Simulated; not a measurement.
# Ge2Mg4, r2SCAN: a self-consistent calculation at fixed positions

Program: an electronic-structure code (development build), plane waves with its own PAW datasets. The cell is a crystal's, with a point defect. It was generated, and needn't be a real material.

## Input

Lengths are in Å, energies in eV and positions fractional. Keys for the starting density, mixing and convergence are left out.

```yaml
crystal:
  lattice:
    - [-6.550749, 3.324423, 3.309673]
    - [3.257172, -0.002013, 3.27528]
    - [3.233551, 3.219166, 0.021608]
  atoms:
    - { symbol: Ge, position: [0.954198, 0.012012, 0.958949] }
    - { symbol: Mg, position: [0.504246, 0.474002, 0.537956] }
    - { symbol: Mg, position: [0.108647, 0.406179, 0.255517] }
    - { symbol: Mg, position: [0.629418, 0.837129, 0.856712] }
    - { symbol: Mg, position: [0.423722, 0.078989, 0.204123] }
    - { symbol: Ge, position: [0.853651, 0.443353, 0.729509] }
kpoints:
  mp_grid: { grid: [3, 5, 5], shift: [0.0, 0.0, 0.5] }
magnetization:
  spin_polarized: false
scf:
  occupations: { method: fermi_dirac }
  lower_state_search: "off"
hamiltonian:
  pseudopotentials: { kind: paw }
  xc: r2scan
basis:
  ecutwfc: 500
```

## Result

- Free energy: -16307.6243 eV per cell, -2717.9374 eV per atom (its zero depends on the PAW datasets)
- Energy extrapolated to zero smearing: -16307.5814 eV per cell
- Valence electrons: 68
- k-points at the start of the run: 38
- Spin: not polarised

Electrons near each atom are the smooth valence density's integral over a sphere (radii in Å: Ge 1.40, Mg 1.40). The spheres may overlap, only waves up to 11 Å⁻¹ are summed, and the values aren't ionic charges.

| Atom | Electrons |
|---|---|
| Ge 1 | 13.37 |
| Mg 2 | 9.16 |
| Mg 3 | 8.81 |
| Mg 4 | 9.09 |
| Mg 5 | 8.94 |
| Ge 6 | 13.30 |

Long-wave Fourier components of the smooth valence density, as its integral over the cell times exp(-iG·r), in electrons:

| h k l | d, Å | Re | Im |
|---|---|---|---|
| 1 0 0 | 7.617 | 3.72 | 11.0 |
| 0 1 0 | 3.936 | -2.60 | -7.36 |
| 1 -1 -1 | 3.918 | 3.31 | 5.30 |
| 0 0 1 | 3.887 | 8.42 | 6.46 |
| 2 0 0 | 3.808 | 19.8 | 7.11 |
| 1 -1 0 | 3.765 | 4.02 | 5.10 |
| 0 1 1 | 3.762 | 15.2 | -2.02 |
| 1 0 -1 | 3.728 | 33.4 | 0.58 |
| 1 1 0 | 3.278 | -7.40 | -7.32 |
| 2 -1 -1 | 3.260 | -13.4 | 14.6 |
| 1 0 1 | 3.245 | -10.1 | 7.51 |
| 1 1 1 | 3.006 | 7.16 | 11.0 |
| 2 -1 0 | 3.002 | -2.76 | 7.89 |
| 2 0 -1 | 2.986 | 8.54 | 6.20 |

This state isn't known to be the ground state.
